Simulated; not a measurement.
# F6ZrV, PBE: a self-consistent calculation at fixed positions

Program: an electronic-structure code (development build), plane waves with its own PAW datasets. The cell matches entry 1532182 of the Crystallography Open Database, at 0.972 times its volume per atom.

## Input

Lengths are in Å, energies in eV and positions fractional. Keys for the starting density, mixing and convergence are left out.

```yaml
crystal:
  lattice:
    - [0.0, 4.022015, 4.022015]
    - [4.022015, 0.0, 4.022015]
    - [4.022015, 4.022015, 0.0]
  atoms:
    - { symbol: F, position: [0.24575, 0.75425, 0.24575] }
    - { symbol: F, position: [0.24575, 0.75425, 0.75425] }
    - { symbol: F, position: [0.75425, 0.24575, 0.75425] }
    - { symbol: F, position: [0.75425, 0.24575, 0.24575] }
    - { symbol: F, position: [0.24575, 0.24575, 0.75425] }
    - { symbol: F, position: [0.75425, 0.75425, 0.24575] }
    - { symbol: Zr, position: [0.0, 0.0, 0.0] }
    - { symbol: V, position: [0.5, 0.5, 0.5] }
kpoints:
  mp_grid: { grid: [4, 4, 4], shift: [0.0, 0.0, 0.0] }
magnetization:
  spin_polarized: false
scf:
  occupations: { method: fermi_dirac }
  lower_state_search: "off"
hamiltonian:
  pseudopotentials: { kind: paw }
  xc: pbe
basis:
  ecutwfc: 420
```

## Result

- Free energy: -11954.4584 eV per cell, -1494.3073 eV per atom (its zero depends on the PAW datasets)
- Energy extrapolated to zero smearing: -11954.2931 eV per cell
- Valence electrons: 67
- k-points at the start of the run: 8
- Spin: not polarised

Electrons near each atom are the smooth valence density's integral over a sphere (radii in Å: F 0.96, Zr 1.40, V 1.40). The spheres may overlap, only waves up to 11 Å⁻¹ are summed, and the values aren't ionic charges.

| Atom | Electrons |
|---|---|
| F 1 | 6.77 |
| F 2 | 6.77 |
| F 3 | 6.77 |
| F 4 | 6.77 |
| F 5 | 6.77 |
| F 6 | 6.77 |
| Zr 7 | 10.81 |
| V 8 | 12.32 |

Long-wave Fourier components of the smooth valence density, as its integral over the cell times exp(-iG·r), in electrons:

| h k l | d, Å | Re | Im |
|---|---|---|---|
| 0 0 1 | 4.644 | -1.00 | 0.00 |
| 0 1 0 | 4.644 | -1.00 | 0.00 |
| 1 0 0 | 4.644 | -1.00 | 0.00 |
| 1 1 1 | 4.644 | -1.00 | 0.00 |
| 0 1 1 | 4.022 | 29.6 | 0.00 |
| 1 0 1 | 4.022 | 29.6 | 0.00 |
| 1 1 0 | 4.022 | 29.6 | 0.00 |
| 0 1 -1 | 2.844 | 2.89 | 0.00 |
| 1 0 -1 | 2.844 | 2.89 | 0.00 |
| 1 1 2 | 2.844 | 2.89 | 0.00 |
| 1 2 1 | 2.844 | 2.89 | 0.00 |
| 1 -1 0 | 2.844 | 2.89 | 0.00 |
| 2 1 1 | 2.844 | 2.89 | 0.00 |
| 1 1 -1 | 2.425 | -2.83 | 0.00 |

This state isn't known to be the ground state.
